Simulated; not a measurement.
# Cl2F2Ti2, a composed functional: a self-consistent calculation at fixed positions

Program: an electronic-structure code (development build), plane waves with its own PAW datasets. The cell is a known structure type with other elements put in, at an estimated volume. It was generated, and needn't be a real material.

## Input

Lengths are in Å, energies in eV and positions fractional. Keys for the starting density, mixing and convergence are left out.

```yaml
crystal:
  lattice:
    - [3.97745664, 0.0, 0.0]
    - [0.0, 3.29147934, 0.0]
    - [0.0, 0.0, 7.88318417]
  atoms:
    - { symbol: Cl, position: [0.0, 0.0, 0.33], spin: 0.0 }
    - { symbol: Cl, position: [0.5, 0.5, 0.67], spin: 0.0 }
    - { symbol: F, position: [0.0, 0.0, 0.95], spin: 0.0 }
    - { symbol: F, position: [0.5, 0.5, 0.05], spin: 0.0 }
    - { symbol: Ti, position: [0.0, 0.5, 0.1], spin: 1.0 }
    - { symbol: Ti, position: [0.5, 0.0, 0.9], spin: 1.0 }
kpoints:
  mp_grid: { grid: [5, 6, 3], shift: [0, 0, 0] }
magnetization:
  spin_polarized: true
scf:
  occupations: { method: fermi_dirac }
hamiltonian:
  pseudopotentials: { kind: paw }
  xc:
    exchange: pbe
    correlation: pbe
    exx: { coeff: 0.15, omega: 0.165 }
basis:
  ecutwfc: 420
```

## Result

- Free energy: -8780.5702 eV per cell, -1463.4284 eV per atom (its zero depends on the PAW datasets)
- Energy extrapolated to zero smearing: -8780.5700 eV per cell
- Valence electrons: 52
- k-points at the start of the run: 24
- Spin: collinear
- Total spin moment of the cell: about 0.0 μB

Electrons near each atom are the smooth valence density's integral over a sphere (radii in Å: Cl 1.28, F 0.96, Ti 1.40). The spheres may overlap, only waves up to 11 Å⁻¹ are summed, and the values aren't ionic charges. The spin moments are the program's own, from other spheres that don't overlap.

| Atom | Electrons | Spin moment, μB |
|---|---|---|
| Cl 1 | 6.27 | 0.01 |
| Cl 2 | 6.27 | -0.01 |
| F 3 | 6.88 | 0.01 |
| F 4 | 6.88 | -0.01 |
| Ti 5 | 11.42 | 1.21 |
| Ti 6 | 11.42 | -1.21 |

Long-wave Fourier components of the smooth valence density, as its integral over the cell times exp(-iG·r), in electrons:

| h k l | d, Å | Re | Im |
|---|---|---|---|
| 0 0 1 | 7.883 | 24.2 | 0.00 |
| 1 0 0 | 3.978 | 0.00 | -0.03 |
| 0 0 2 | 3.942 | 9.97 | 0.00 |
| 1 0 1 | 3.551 | 0.00 | -13.8 |
| 1 0 -1 | 3.551 | 0.00 | 13.7 |
| 0 1 1 | 3.037 | 0.00 | 5.67 |
| 0 1 -1 | 3.037 | 0.00 | -5.67 |
| 1 0 2 | 2.800 | 0.00 | -2.09 |
| 1 0 -2 | 2.800 | 0.00 | 1.92 |
| 0 0 3 | 2.628 | 7.53 | 0.00 |
| 1 1 0 | 2.536 | 2.27 | 0.00 |
| 1 -1 0 | 2.536 | 2.27 | 0.00 |
| 0 1 2 | 2.526 | 0.00 | 22.2 |
| 0 1 -2 | 2.526 | 0.00 | -22.2 |

This state isn't known to be the ground state.
